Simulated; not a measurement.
# O7Zn2Co2, a composed functional: a self-consistent calculation at fixed positions

Program: an electronic-structure code (development build), plane waves with its own PAW datasets. The cell is a known structure type with other elements put in, at an estimated volume. It was generated, and needn't be a real material.

## Input

Lengths are in Å, energies in eV and positions fractional. Keys for the starting density, mixing and convergence are left out.

```yaml
crystal:
  lattice:
    - [3.37908317, 4.11364521, 0.0]
    - [3.37908317, -4.11364521, 0.0]
    - [1.5382035, 0.0, -4.65874253]
  atoms:
    - { symbol: O, position: [0.4091, 0.4091, 0.795] }
    - { symbol: O, position: [0.5909, 0.5909, 0.205] }
    - { symbol: O, position: [0.367, 0.0632, 0.2915] }
    - { symbol: O, position: [0.9368, 0.633, 0.7085] }
    - { symbol: O, position: [0.633, 0.9368, 0.7085] }
    - { symbol: O, position: [0.0632, 0.367, 0.2915] }
    - { symbol: Zn, position: [0.3158, 0.6842, 0.5] }
    - { symbol: Zn, position: [0.6842, 0.3158, 0.5] }
    - { symbol: Co, position: [0.2174, 0.2174, 0.0951] }
    - { symbol: Co, position: [0.7826, 0.7826, 0.9049] }
    - { symbol: O, position: [0.0, 0.0, 0.0] }
kpoints:
  mp_grid: { grid: [4, 4, 4], shift: [0.5, 0.5, 0.0] }
magnetization:
  spin_polarized: false
scf:
  occupations: { method: methfessel_paxton, width: 0.0272 }
  lower_state_search: "off"
hamiltonian:
  pseudopotentials: { kind: paw }
  xc: { exchange: { b88: 0.15, pbe: 0.85 }, correlation: vwn5 }
basis:
  ecutwfc: 420
```

## Result

- Free energy: -21040.2548 eV per cell, -1912.7504 eV per atom (its zero depends on the PAW datasets)
- Energy extrapolated to zero smearing: -21040.2547 eV per cell
- Valence electrons: 100
- k-points at the start of the run: 22
- Spin: not polarised

Electrons near each atom are the smooth valence density's integral over a sphere (radii in Å: O 0.95, Zn 1.40, Co 1.39). The spheres may overlap, only waves up to 11 Å⁻¹ are summed, and the values aren't ionic charges.

| Atom | Electrons |
|---|---|
| O 1 | 5.79 |
| O 2 | 5.79 |
| O 3 | 5.79 |
| O 4 | 5.79 |
| O 5 | 5.79 |
| O 6 | 5.79 |
| Zn 7 | 11.41 |
| Zn 8 | 11.41 |
| Co 9 | 20.33 |
| Co 10 | 20.33 |
| O 11 | 5.81 |

Long-wave Fourier components of the smooth valence density, as its integral over the cell times exp(-iG·r), in electrons:

| h k l | d, Å | Re | Im |
|---|---|---|---|
| 0 1 0 | 5.060 | -3.17 | 0.00 |
| 1 0 0 | 5.060 | -3.17 | 0.00 |
| 0 0 1 | 4.659 | 6.87 | 0.00 |
| 1 -1 0 | 4.114 | 23.7 | 0.00 |
| 0 1 1 | 3.948 | -6.78 | 0.00 |
| 1 0 1 | 3.948 | -6.78 | 0.00 |
| 1 1 0 | 3.209 | -14.3 | 0.00 |
| 1 1 1 | 3.143 | -47.4 | 0.00 |
| 1 -1 1 | 3.084 | 40.7 | 0.00 |
| 1 -1 -1 | 3.084 | 40.7 | 0.00 |
| 0 1 -1 | 3.070 | 31.7 | 0.00 |
| 1 0 -1 | 3.070 | 31.7 | 0.00 |
| 0 2 0 | 2.530 | -19.0 | 0.00 |
| 2 0 0 | 2.530 | -19.0 | 0.00 |

This state isn't known to be the ground state.
